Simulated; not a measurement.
# Ru2Ce2Si2, PBE: a self-consistent calculation at fixed positions

Program: an electronic-structure code (development build), plane waves with its own PAW datasets. The cell is strained, with displaced atoms. It was generated, and needn't be a real material.

## Input

Lengths are in Å, energies in eV and positions fractional. Keys for the starting density, mixing and convergence are left out.

```yaml
crystal:
  lattice:
    - [4.277831, 0.076724, 0.040242]
    - [0.076724, 4.217079, 0.068093]
    - [0.066101, 0.11185, 7.049186]
  atoms:
    - { symbol: Ru, position: [0.730522, 0.298564, 0.975947] }
    - { symbol: Ru, position: [0.265637, 0.799734, 0.982626] }
    - { symbol: Ce, position: [0.263815, 0.277804, 0.679637] }
    - { symbol: Ce, position: [0.751946, 0.741442, 0.303797] }
    - { symbol: Si, position: [0.248218, 0.283917, 0.196477] }
    - { symbol: Si, position: [0.762887, 0.754638, 0.823497] }
kpoints:
  mp_grid: { grid: [4, 4, 3], shift: [0.5, 0.5, 0.5] }
magnetization:
  spin_polarized: false
scf:
  occupations: { method: fermi_dirac }
  lower_state_search: "off"
hamiltonian:
  pseudopotentials: { kind: paw }
  xc: pbe
basis:
  ecutwfc: 420
```

## Result

- Free energy: -26183.9597 eV per cell, -4363.9933 eV per atom (its zero depends on the PAW datasets)
- Energy extrapolated to zero smearing: -26183.7536 eV per cell
- Valence electrons: 64
- k-points at the start of the run: 24
- Spin: not polarised

Electrons near each atom are the smooth valence density's integral over a sphere (radii in Å: Ru 1.40, Ce 1.40, Si 1.40). The spheres may overlap, only waves up to 11 Å⁻¹ are summed, and the values aren't ionic charges.

| Atom | Electrons |
|---|---|
| Ru 1 | 15.41 |
| Ru 2 | 15.33 |
| Ce 3 | 9.38 |
| Ce 4 | 9.35 |
| Si 5 | 3.43 |
| Si 6 | 3.97 |

Long-wave Fourier components of the smooth valence density, as its integral over the cell times exp(-iG·r), in electrons:

| h k l | d, Å | Re | Im |
|---|---|---|---|
| 0 0 1 | 7.046 | 23.9 | 3.24 |
| 1 0 0 | 4.275 | -3.06 | -0.03 |
| 0 1 0 | 4.213 | -1.97 | 0.10 |
| 1 0 1 | 3.684 | 5.41 | -0.08 |
| 0 1 1 | 3.667 | 9.04 | 0.43 |
| 1 0 -1 | 3.626 | -9.75 | 1.46 |
| 0 1 -1 | 3.567 | -7.77 | 1.16 |
| 0 0 2 | 3.523 | 10.5 | 5.14 |
| 1 1 0 | 3.056 | 7.24 | -4.39 |
| 1 -1 0 | 2.949 | -7.15 | -5.75 |
| 1 1 1 | 2.841 | 19.3 | -3.08 |
| 1 1 -1 | 2.768 | 19.5 | -8.01 |
| 0 1 2 | 2.745 | -4.82 | -0.03 |
| 1 0 2 | 2.743 | -8.84 | -0.81 |

This state isn't known to be the ground state.
